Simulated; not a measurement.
# Gd3Mn3SiAs2, PBE: a self-consistent calculation at fixed positions

Program: an electronic-structure code (development build), plane waves with its own PAW datasets. The cell is a known structure type with other elements put in, then strained and with its atoms displaced. It was generated, and needn't be a real material.

## Input

Lengths are in Å, energies in eV and positions fractional. Keys for the starting density, mixing and convergence are left out.

```yaml
crystal:
  lattice:
    - [7.248555, 0.080375, 0.094466]
    - [-3.554671, 5.917106, -0.048168]
    - [0.057761, -0.00066, 4.5801]
  atoms:
    - { symbol: Gd, position: [0.561952, 0.987024, 0.472891] }
    - { symbol: Gd, position: [0.441186, 0.433372, 0.471997] }
    - { symbol: Gd, position: [0.981329, 0.552028, 0.521743] }
    - { symbol: Mn, position: [0.224313, 0.029373, 0.025624] }
    - { symbol: Mn, position: [0.770648, 0.761792, 0.023477] }
    - { symbol: Mn, position: [0.006702, 0.233092, 0.033417] }
    - { symbol: Si, position: [0.001039, 0.015612, 0.491793] }
    - { symbol: As, position: [0.331913, 0.657211, 0.995485] }
    - { symbol: As, position: [0.688231, 0.343305, 0.992322] }
kpoints:
  mp_grid: { grid: [3, 3, 4], shift: [0.5, 0.5, 0.5] }
magnetization:
  spin_polarized: false
scf:
  occupations: { method: fermi_dirac }
  lower_state_search: "off"
hamiltonian:
  pseudopotentials: { kind: paw }
  xc: pbe
basis:
  ecutwfc: 420
```

## Result

- Free energy: -50022.2516 eV per cell, -5558.0280 eV per atom (its zero depends on the PAW datasets)
- Energy extrapolated to zero smearing: -50020.8805 eV per cell
- Valence electrons: 133
- k-points at the start of the run: 18
- Spin: not polarised

Electrons near each atom are the smooth valence density's integral over a sphere (radii in Å: Gd 1.40, Mn 1.40, Si 1.40, As 1.40). The spheres may overlap, only waves up to 11 Å⁻¹ are summed, and the values aren't ionic charges.

| Atom | Electrons |
|---|---|
| Gd 1 | 15.82 |
| Gd 2 | 15.85 |
| Gd 3 | 15.83 |
| Mn 4 | 14.12 |
| Mn 5 | 14.15 |
| Mn 6 | 14.25 |
| Si 7 | 3.13 |
| As 8 | 14.04 |
| As 9 | 14.12 |

Long-wave Fourier components of the smooth valence density, as its integral over the cell times exp(-iG·r), in electrons:

| h k l | d, Å | Re | Im |
|---|---|---|---|
| 1 0 0 | 6.254 | -4.51 | 2.33 |
| 1 -1 0 | 6.129 | -2.73 | 0.65 |
| 0 1 0 | 5.956 | -9.32 | -2.78 |
| 0 0 1 | 4.579 | 19.0 | -8.67 |
| 1 0 1 | 3.733 | 12.9 | 0.79 |
| 1 -1 1 | 3.708 | 15.8 | -4.39 |
| 1 0 -1 | 3.657 | 14.1 | -3.60 |
| 0 1 -1 | 3.631 | 11.6 | 2.78 |
| 1 -1 -1 | 3.630 | 11.1 | 5.77 |
| 0 1 1 | 3.629 | 7.41 | -6.18 |
| 2 -1 0 | 3.623 | 4.31 | -5.16 |
| 1 1 0 | 3.516 | -1.78 | -7.48 |
| 1 -2 0 | 3.449 | 6.31 | 0.54 |
| 2 0 0 | 3.127 | 5.05 | 2.27 |

This state isn't known to be the ground state.
